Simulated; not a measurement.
# Sr2InMnO6, r2SCAN: a self-consistent calculation at fixed positions

Program: an electronic-structure code (development build), plane waves with its own PAW datasets. The cell is a known structure type with other elements put in, then strained and with its atoms displaced. It was generated, and needn't be a real material.

## Input

Lengths are in Å, energies in eV and positions fractional. Keys for the starting density, mixing and convergence are left out.

```yaml
crystal:
  lattice:
    - [-2.742142, 2.809361, 3.917655]
    - [2.729373, -2.770245, 3.889512]
    - [2.765783, 2.793888, -3.889918]
  atoms:
    - { symbol: Sr, position: [0.257339, 0.754685, 0.512377] }
    - { symbol: Sr, position: [0.720085, 0.219088, 0.476846] }
    - { symbol: In, position: [0.004869, 0.982826, 0.974009] }
    - { symbol: Mn, position: [0.476504, 0.504746, 0.001896] }
    - { symbol: O, position: [0.258383, 0.241992, 0.993156] }
    - { symbol: O, position: [0.74544, 0.701591, 0.940497] }
    - { symbol: O, position: [0.178488, 0.221117, 0.492518] }
    - { symbol: O, position: [0.282411, 0.77864, 0.963646] }
    - { symbol: O, position: [0.766198, 0.771071, 0.468933] }
    - { symbol: O, position: [0.753963, 0.220823, 0.029978] }
kpoints:
  mp_grid: { grid: [4, 4, 5], shift: [0.5, 0.5, 0.0] }
magnetization:
  spin_polarized: false
scf:
  occupations: { method: fermi_dirac }
  lower_state_search: "off"
hamiltonian:
  pseudopotentials: { kind: paw }
  xc: r2scan
basis:
  ecutwfc: 500
```

## Result

- Free energy: -20040.6797 eV per cell, -2004.0680 eV per atom (its zero depends on the PAW datasets)
- Energy extrapolated to zero smearing: -20040.5333 eV per cell
- Valence electrons: 84
- k-points at the start of the run: 40
- Spin: not polarised

Electrons near each atom are the smooth valence density's integral over a sphere (radii in Å: Sr 1.40, In 1.40, Mn 1.40, O 0.95). The spheres may overlap, only waves up to 11 Å⁻¹ are summed, and the values aren't ionic charges.

| Atom | Electrons |
|---|---|
| Sr 1 | 8.09 |
| Sr 2 | 8.12 |
| In 3 | 12.68 |
| Mn 4 | 15.30 |
| O 5 | 5.77 |
| O 6 | 5.70 |
| O 7 | 5.67 |
| O 8 | 5.81 |
| O 9 | 5.75 |
| O 10 | 5.70 |

Long-wave Fourier components of the smooth valence density, as its integral over the cell times exp(-iG·r), in electrons:

| h k l | d, Å | Re | Im |
|---|---|---|---|
| 1 0 0 | 4.574 | -2.44 | -1.48 |
| 0 1 -1 | 4.531 | -0.43 | -0.11 |
| 1 0 -1 | 4.497 | -8.00 | -3.74 |
| 0 1 0 | 4.490 | 1.23 | 1.29 |
| 0 0 1 | 3.940 | 18.4 | 2.00 |
| 1 -1 0 | 3.906 | 18.3 | 1.72 |
| 1 1 -1 | 3.903 | 16.3 | -0.77 |
| 1 -1 1 | 2.801 | 17.2 | 0.62 |
| 1 1 0 | 2.781 | 17.0 | -0.92 |
| 2 0 -1 | 2.773 | 15.1 | 7.81 |
| 1 1 -2 | 2.765 | 15.9 | 1.77 |
| 0 2 -1 | 2.750 | 17.1 | -0.69 |
| 1 -1 -1 | 2.748 | 15.1 | -2.93 |
| 1 0 1 | 2.390 | -3.18 | -1.09 |

This state isn't known to be the ground state.
